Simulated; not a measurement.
# TmCl2, PBE +U with spin-orbit coupling: a self-consistent calculation at fixed positions

Program: an electronic-structure code (development build), plane waves with its own PAW datasets. The cell is a known structure type with other elements put in, at an estimated volume. It was generated, and needn't be a real material.

## Input

Lengths are in Å, energies in eV and positions fractional. Keys for the starting density, mixing and convergence are left out.

```yaml
crystal:
  lattice:
    - [0.0, 3.31455281, 3.31455281]
    - [3.31455281, 0.0, 3.31455281]
    - [3.31455281, 3.31455281, 0.0]
  atoms:
    - { symbol: Tm, position: [0.0, 0.0, 0.0] }
    - { symbol: Cl, position: [0.25, 0.25, 0.25] }
    - { symbol: Cl, position: [0.75, 0.75, 0.75] }
kpoints:
  mp_grid: { grid: [5, 5, 5], shift: [0.0, 0.0, 0.0] }
magnetization:
  noncollinear: true
  spin_orbit: true
scf:
  occupations: { method: gaussian, width: 0.0725 }
hamiltonian:
  pseudopotentials: { kind: paw_fr }
  xc: pbe
  hubbard:
    projectors: all-electron-ortho-atomic
    sites: [{ species: Tm, l: f, u_eff: 3.89 }]
basis:
  ecutwfc: 420
```

## Result

- Free energy: -15090.9713 eV per cell, -5030.3238 eV per atom (its zero depends on the PAW datasets)
- Energy extrapolated to zero smearing: -15090.9511 eV per cell
- Valence electrons: 37
- k-points at the start of the run: 63 (the crystal's symmetry wasn't imposed)
- Spin: spinor wavefunctions, with every site's spin moment under 0.01 μB

Electrons near each atom are the smooth valence density's integral over a sphere (radii in Å: Tm 1.40, Cl 1.28). The spheres may overlap, only waves up to 11 Å⁻¹ are summed, and the values aren't ionic charges.

| Atom | Electrons |
|---|---|
| Tm 1 | 20.87 |
| Cl 2 | 6.29 |
| Cl 3 | 6.29 |

Eigenvalues of the Hubbard occupation matrices (spin and orbital together):

- Tm 1 4f: 0.50 0.50 1.00 1.00 1.00 1.00 1.00 1.00 1.00 1.00 1.00 1.00 1.00 1.00

Long-wave Fourier components of the smooth valence density, as the integral over the cell of the density times exp(-iG·r), in electrons:

| h k l | d, Å | Re | Im |
|---|---|---|---|
| 0 1 0 | 3.827 | 17.8 | 0.00 |
| 1 0 0 | 3.827 | 17.8 | 0.00 |
| 1 1 1 | 3.827 | 17.8 | 0.00 |
| 0 0 1 | 3.827 | 17.8 | 0.00 |
| 0 1 1 | 3.315 | 8.66 | 0.00 |
| 1 0 1 | 3.315 | 8.66 | 0.00 |
| 1 1 0 | 3.315 | 8.66 | 0.00 |
| 1 2 1 | 2.344 | 18.0 | 0.00 |
| 2 1 1 | 2.344 | 18.0 | 0.00 |
| 0 1 -1 | 2.344 | 18.0 | 0.00 |
| 1 0 -1 | 2.344 | 18.0 | 0.00 |
| 1 1 2 | 2.344 | 18.0 | 0.00 |
| 1 -1 0 | 2.344 | 18.0 | 0.00 |
| 0 1 2 | 1.999 | 11.8 | 0.00 |

A later search on this cell and these settings reached a state 412 meV per atom lower, so the state above isn't the ground state. An open f shell has many self-consistent states, and a run often ends in a higher one.
